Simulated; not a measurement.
# RuHg3, PBE0: a self-consistent calculation at fixed positions

Program: an electronic-structure code (development build), plane waves with its own PAW datasets. The cell is a known structure type with other elements put in, at an estimated volume. It was generated, and needn't be a real material.

## Input

Lengths are in Å, energies in eV and positions fractional. Keys for the starting density, mixing and convergence are left out.

```yaml
crystal:
  lattice:
    - [4.40497973, 0.0, 0.0]
    - [0.0, 4.40497973, 0.0]
    - [0.0, 0.0, 4.40497973]
  atoms:
    - { symbol: Ru, position: [0.0, 0.0, 0.0], spin: 2.0 }
    - { symbol: Hg, position: [0.0, 0.5, 0.5], spin: 0.0 }
    - { symbol: Hg, position: [0.5, 0.0, 0.5], spin: 0.0 }
    - { symbol: Hg, position: [0.5, 0.5, 0.0], spin: 0.0 }
kpoints:
  mp_grid: { grid: [4, 4, 4], shift: [0, 0, 0] }
magnetization:
  spin_polarized: true
scf:
  occupations: { method: gaussian, width: 0.0159 }
hamiltonian:
  pseudopotentials: { kind: paw }
  xc: pbe0
basis:
  ecutwfc: 420
```

## Result

- Free energy: -47319.5388 eV per cell, -11829.8847 eV per atom (its zero depends on the PAW datasets)
- Energy extrapolated to zero smearing: -47319.5388 eV per cell
- Valence electrons: 76
- k-points at the start of the run: 10
- Spin: collinear
- Total spin moment of the cell: about 1.7 μB

Electrons near each atom are the smooth valence density's integral over a sphere (radii in Å: Ru 1.40, Hg 1.40). The spheres may overlap, only waves up to 11 Å⁻¹ are summed, and the values aren't ionic charges. The spin moments are the program's own, from other spheres that don't overlap.

| Atom | Electrons | Spin moment, μB |
|---|---|---|
| Ru 1 | 14.67 | 1.94 |
| Hg 2 | 18.55 | -0.04 |
| Hg 3 | 18.55 | -0.04 |
| Hg 4 | 18.55 | -0.04 |

Long-wave Fourier components of the smooth valence density, as its integral over the cell times exp(-iG·r), in electrons:

| h k l | d, Å | Re | Im |
|---|---|---|---|
| 0 0 1 | 4.405 | -3.32 | 0.00 |
| 0 1 0 | 4.405 | -3.32 | 0.00 |
| 1 0 0 | 4.405 | -3.32 | 0.00 |
| 0 1 1 | 3.115 | -2.95 | 0.00 |
| 0 1 -1 | 3.115 | -2.96 | 0.00 |
| 1 0 1 | 3.115 | -2.95 | 0.00 |
| 1 0 -1 | 3.115 | -2.96 | 0.00 |
| 1 1 0 | 3.115 | -2.96 | 0.00 |
| 1 -1 0 | 3.115 | -2.95 | 0.00 |
| 1 1 1 | 2.543 | 40.1 | 0.00 |
| 1 1 -1 | 2.543 | 40.1 | 0.00 |
| 1 -1 1 | 2.543 | 40.1 | 0.00 |
| 1 -1 -1 | 2.543 | 40.1 | 0.00 |
| 0 0 2 | 2.203 | 33.6 | 0.00 |

This state isn't known to be the ground state.
